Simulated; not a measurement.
# Hg2F2, r2SCAN0: a self-consistent calculation at fixed positions

Program: an electronic-structure code (development build), plane waves with its own PAW datasets. The cell is a known structure type with other elements put in, then strained and with its atoms displaced. It was generated, and needn't be a real material.

## Input

Lengths are in Å, energies in eV and positions fractional. Keys for the starting density, mixing and convergence are left out.

```yaml
crystal:
  lattice:
    - [-0.003737, 4.081815, -0.010354]
    - [4.118055, -0.003737, -0.009488]
    - [2.068483, 2.051397, -4.884265]
  atoms:
    - { symbol: Hg, position: [0.090541, 0.113995, 0.737839] }
    - { symbol: Hg, position: [0.853876, 0.886662, 0.249281] }
    - { symbol: F, position: [0.329516, 0.361294, 0.31403] }
    - { symbol: F, position: [0.610148, 0.666711, 0.708669] }
kpoints:
  mp_grid: { grid: [3, 3, 3], shift: [0, 0, 0] }
magnetization:
  spin_polarized: false
scf:
  occupations: { method: fermi_dirac }
hamiltonian:
  pseudopotentials: { kind: paw }
  xc: r2scan0
basis:
  ecutwfc: 500
```

## Result

The hybrid ran on the mesh above. Its free energy and density were then corrected to a 5×5×4 mesh, by adding the change that an r2SCAN run showed between the two meshes.

- Free energy: -29267.8207 eV per cell, -7316.9552 eV per atom (its zero depends on the PAW datasets)
- Valence electrons: 54
- k-points at the start of the run: 14
- Spin: not polarised

Electrons near each atom are the smooth valence density's integral over a sphere (radii in Å: Hg 1.40, F 0.96). The spheres may overlap, only waves up to 11 Å⁻¹ are summed, and the values aren't ionic charges.

| Atom | Electrons |
|---|---|
| Hg 1 | 18.56 |
| Hg 2 | 18.49 |
| F 3 | 6.71 |
| F 4 | 6.68 |

Long-wave Fourier components of the smooth valence density, as its integral over the cell times exp(-iG·r), in electrons:

| h k l | d, Å | Re | Im |
|---|---|---|---|
| 0 0 1 | 4.874 | -5.06 | 0.28 |
| 0 1 1 | 3.800 | 11.4 | 1.82 |
| 0 1 0 | 3.787 | 15.2 | 0.58 |
| 1 0 1 | 3.772 | 12.3 | 3.29 |
| 1 0 0 | 3.758 | 13.6 | 2.29 |
| 1 -1 0 | 2.902 | 34.4 | 7.26 |
| 1 1 1 | 2.896 | 34.4 | 5.41 |
| 0 1 2 | 2.557 | -7.78 | -3.54 |
| 1 0 2 | 2.549 | -6.44 | -3.77 |
| 0 1 -1 | 2.545 | -4.90 | 0.46 |
| 1 0 -1 | 2.536 | -5.75 | 0.42 |
| 1 1 2 | 2.497 | -7.35 | -0.78 |
| 1 -1 1 | 2.494 | -3.83 | -0.81 |
| 1 -1 -1 | 2.493 | -3.53 | -1.01 |

This state isn't known to be the ground state.
